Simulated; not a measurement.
# MnAgF3, PBE0: a self-consistent calculation at fixed positions

Program: an electronic-structure code (development build), plane waves with its own PAW datasets. The cell is a known structure type with other elements put in, at an estimated volume. It was generated, and needn't be a real material.

## Input

Lengths are in Å, energies in eV and positions fractional. Keys for the starting density, mixing and convergence are left out.

```yaml
crystal:
  lattice:
    - [3.90241912, 0.0, 0.0]
    - [0.0, 3.90241912, 0.0]
    - [0.0, 0.0, 3.90241912]
  atoms:
    - { symbol: Mn, position: [0.5, 0.5, 0.5], spin: 4.5 }
    - { symbol: Ag, position: [0.0, 0.0, 0.0] }
    - { symbol: F, position: [0.5, 0.5, 0.0] }
    - { symbol: F, position: [0.0, 0.5, 0.5] }
    - { symbol: F, position: [0.5, 0.0, 0.5] }
kpoints:
  mp_grid: { grid: [3, 3, 3], shift: [0, 0, 0] }
magnetization:
  spin_polarized: true
scf:
  occupations: { method: fermi_dirac }
hamiltonian:
  pseudopotentials: { kind: paw }
  xc: pbe0
basis:
  ecutwfc: 420
```

## Result

The hybrid ran on the mesh above. Its free energy and density were then corrected to a 5×5×5 mesh, by adding the change that a PBE run showed between the two meshes.

- Free energy: -13917.5090 eV per cell, -2783.5018 eV per atom (its zero depends on the PAW datasets)
- Valence electrons: 55
- k-points at the start of the run: 4
- Spin: collinear
- Total spin moment of the cell: about 5.0 μB

Electrons near each atom are the smooth valence density's integral over a sphere (radii in Å: Mn 1.40, Ag 1.40, F 0.96). The spheres may overlap, only waves up to 11 Å⁻¹ are summed, and the values aren't ionic charges. The spin moments are the program's own, from other spheres that don't overlap.

| Atom | Electrons | Spin moment, μB |
|---|---|---|
| Mn 1 | 15.12 | 4.06 |
| Ag 2 | 17.73 | 0.01 |
| F 3 | 6.81 | 0.08 |
| F 4 | 6.81 | 0.08 |
| F 5 | 6.81 | 0.08 |

Long-wave Fourier components of the smooth valence density, as the integral over the cell of the density times exp(-iG·r), in electrons:

| h k l | d, Å | Re | Im |
|---|---|---|---|
| 0 0 1 | 3.902 | -3.14 | 0.00 |
| 0 1 0 | 3.902 | -3.14 | 0.00 |
| 1 0 0 | 3.902 | -3.14 | 0.00 |
| 0 1 1 | 2.759 | 16.5 | 0.00 |
| 0 1 -1 | 2.759 | 16.5 | 0.00 |
| 1 0 1 | 2.759 | 16.5 | 0.00 |
| 1 0 -1 | 2.759 | 16.5 | 0.00 |
| 1 1 0 | 2.759 | 16.5 | 0.00 |
| 1 -1 0 | 2.759 | 16.5 | 0.00 |
| 1 1 1 | 2.253 | 14.9 | 0.00 |
| 1 1 -1 | 2.253 | 14.9 | 0.00 |
| 1 -1 1 | 2.253 | 14.9 | 0.00 |
| 1 -1 -1 | 2.253 | 14.9 | 0.00 |
| 0 0 2 | 1.951 | 27.5 | 0.00 |

This state isn't known to be the ground state. The atoms' spin moments are those before the correction to the finer mesh.
